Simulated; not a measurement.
# S, r2SCAN: a self-consistent calculation at fixed positions

Program: an electronic-structure code (development build), plane waves with its own PAW datasets. The cell is a known structure type with other elements put in, then strained and with its atoms displaced. It was generated, and needn't be a real material.

## Input

Lengths are in Å, energies in eV and positions fractional. Keys for the starting density, mixing and convergence are left out.

```yaml
crystal:
  lattice:
    - [0.006673, 2.28143, 2.280277]
    - [2.270617, 0.001082, 2.285867]
    - [2.277021, 2.293424, -0.005321]
  atoms:
    - { symbol: S, position: [0.060717, 0.066284, 0.85606] }
kpoints:
  mp_grid: { grid: [7, 7, 7], shift: [0.5, 0.0, 0.0] }
magnetization:
  spin_polarized: false
scf:
  occupations: { method: fermi_dirac }
  lower_state_search: "off"
hamiltonian:
  pseudopotentials: { kind: paw }
  xc: r2scan
basis:
  ecutwfc: 500
```

## Result

- Free energy: -903.9313 eV per cell, -903.9313 eV per atom (its zero depends on the PAW datasets)
- Energy extrapolated to zero smearing: -903.9068 eV per cell
- Valence electrons: 6
- k-points at the start of the run: 172
- Spin: not polarised

Electrons near each atom are the smooth valence density's integral over a sphere (radii in Å: S 1.32). The spheres may overlap, only waves up to 11 Å⁻¹ are summed, and the values aren't ionic charges.

| Atom | Electrons |
|---|---|
| S 1 | 4.70 |

Long-wave Fourier components of the smooth valence density, as its integral over the cell times exp(-iG·r), in electrons:

| h k l | d, Å | Re | Im |
|---|---|---|---|
| 0 0 1 | 2.643 | 1.16 | 1.48 |
| 1 1 1 | 2.635 | 1.86 | 0.20 |
| 0 1 0 | 2.633 | 1.71 | -0.76 |
| 1 0 0 | 2.624 | 1.71 | -0.69 |
| 1 0 1 | 2.287 | 1.10 | 0.63 |
| 1 1 0 | 2.286 | 0.88 | -0.90 |
| 0 1 1 | 2.271 | 1.09 | 0.58 |
| 0 1 -1 | 1.621 | 0.04 | -0.16 |
| 1 1 2 | 1.616 | 0.09 | 0.14 |
| 2 1 1 | 1.613 | 0.15 | -0.04 |
| 1 2 1 | 1.611 | 0.15 | -0.05 |
| 1 0 -1 | 1.611 | 0.04 | -0.15 |
| 1 -1 0 | 1.607 | 0.15 | 0.01 |
| 1 0 2 | 1.382 | -0.01 | -0.09 |

This state isn't known to be the ground state.
